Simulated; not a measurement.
# CClH3, r2SCAN: a self-consistent calculation at fixed positions

Program: an electronic-structure code (development build), plane waves with its own PAW datasets. The system is an isolated atom, molecule or cluster in a periodic box.

## Input

Lengths are in Å, energies in eV and positions fractional. Keys for the starting density, mixing and convergence are left out.

```yaml
crystal:
  lattice:
    - [10.609631, 0.0, 0.0]
    - [0.0, 11.075622, 0.0]
    - [0.0, 0.0, 10.389185]
  atoms:
    - { symbol: C, position: [0.4939588, 0.44010691, 0.522953486] }
    - { symbol: Cl, position: [0.493507945, 0.600080608, 0.493571145] }
    - { symbol: H, position: [0.417484458, 0.418524323, 0.573657031] }
    - { symbol: H, position: [0.582515542, 0.428581082, 0.573415945] }
    - { symbol: H, position: [0.502796903, 0.399919392, 0.426342969] }
kpoints:
  mp_grid: { grid: [1, 1, 1], shift: [0.0, 0.0, 0.0] }
magnetization:
  spin_polarized: false
scf:
  occupations: { method: fermi_dirac, width: 0.0241 }
  lower_state_search: "off"
hamiltonian:
  pseudopotentials: { kind: paw }
  xc: r2scan
basis:
  ecutwfc: 500
```

## Result

- Free energy: -1384.0567 eV per cell, -276.8113 eV per atom (its zero depends on the PAW datasets)
- Energy extrapolated to zero smearing: -1384.0567 eV per cell
- Valence electrons: 14
- k-points at the start of the run: 1
- Spin: not polarised

Electrons near each atom are the smooth valence density's integral over a sphere (radii in Å: C 1.06, Cl 1.28, H 0.66). The spheres may overlap, only waves up to 11 Å⁻¹ are summed, and the values aren't ionic charges.

| Atom | Electrons |
|---|---|
| C 1 | 4.56 |
| Cl 2 | 6.34 |
| H 3 | 1.00 |
| H 4 | 0.89 |
| H 5 | 0.86 |

Long-wave Fourier components of the smooth valence density, as its integral over the cell times exp(-iG·r), in electrons:

| h k l | d, Å | Re | Im |
|---|---|---|---|
| 0 1 0 | 11.076 | -11.4 | 1.25 |
| 1 0 0 | 10.610 | -13.1 | -0.40 |
| 0 0 1 | 10.389 | -13.0 | 0.67 |
| 1 1 0 | 7.662 | 10.8 | -0.88 |
| 1 -1 0 | 7.662 | 10.6 | 1.51 |
| 0 1 1 | 7.577 | 11.1 | -1.88 |
| 0 1 -1 | 7.577 | 10.1 | -0.59 |
| 1 0 1 | 7.423 | 12.1 | -0.19 |
| 1 0 -1 | 7.423 | 12.1 | 0.95 |
| 1 1 1 | 6.166 | -10.4 | 1.41 |
| 1 1 -1 | 6.166 | -9.56 | 0.36 |
| 1 -1 1 | 6.166 | -9.40 | -0.92 |
| 1 -1 -1 | 6.166 | -10.2 | -2.05 |
| 0 2 0 | 5.538 | 5.44 | -1.11 |

This state isn't known to be the ground state.
